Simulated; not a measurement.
# Nb2, r2SCAN: a self-consistent calculation at fixed positions

Program: an electronic-structure code (development build), plane waves with its own PAW datasets. The system is an isolated atom, molecule or cluster in a periodic box.

## Input

Lengths are in Å, energies in eV and positions fractional. Keys for the starting density, mixing and convergence are left out.

```yaml
crystal:
  lattice:
    - [12.253319, 0.0, 0.0]
    - [0.0, 12.041055, 0.0]
    - [0.0, 0.0, 11.354942]
  atoms:
    - { symbol: Nb, position: [0.954499, 0.281771, 0.443906] }
    - { symbol: Nb, position: [0.917638, 0.995832, 0.523575] }
kpoints:
  mp_grid: { grid: [1, 1, 1], shift: [0.0, 0.0, 0.0] }
magnetization:
  spin_polarized: false
scf:
  occupations: { method: fermi_dirac }
  lower_state_search: "off"
hamiltonian:
  pseudopotentials: { kind: paw }
  xc: r2scan
basis:
  ecutwfc: 500
```

## Result

- Free energy: -9110.2081 eV per cell, -4555.1041 eV per atom (its zero depends on the PAW datasets)
- Energy extrapolated to zero smearing: -9109.9680 eV per cell
- Valence electrons: 26
- k-points at the start of the run: 1
- Spin: not polarised

Electrons near each atom are the smooth valence density's integral over a sphere (radii in Å: Nb 1.40). The spheres may overlap, only waves up to 11 Å⁻¹ are summed, and the values aren't ionic charges.

| Atom | Electrons |
|---|---|
| Nb 1 | 10.89 |
| Nb 2 | 10.89 |

Long-wave Fourier components of the smooth valence density, as its integral over the cell times exp(-iG·r), in electrons:

| h k l | d, Å | Re | Im |
|---|---|---|---|
| 1 0 0 | 12.253 | 22.6 | 9.58 |
| 0 1 0 | 12.041 | 10.0 | -11.9 |
| 0 0 1 | 11.355 | -23.6 | -2.42 |
| 1 1 0 | 8.588 | 11.2 | -5.72 |
| 1 -1 0 | 8.588 | 4.93 | 16.1 |
| 1 0 1 | 8.329 | -20.2 | -11.1 |
| 1 0 -1 | 8.329 | -20.8 | -6.43 |
| 0 1 1 | 8.261 | -13.4 | 13.0 |
| 0 1 -1 | 8.261 | -5.51 | 8.12 |
| 1 1 1 | 6.850 | -15.1 | 5.81 |
| 1 1 -1 | 6.850 | -5.85 | 3.77 |
| 1 -1 1 | 6.850 | -2.25 | -11.4 |
| 1 -1 -1 | 6.850 | -7.49 | -17.8 |
| 2 0 0 | 6.127 | 14.5 | 15.0 |

This state isn't known to be the ground state.
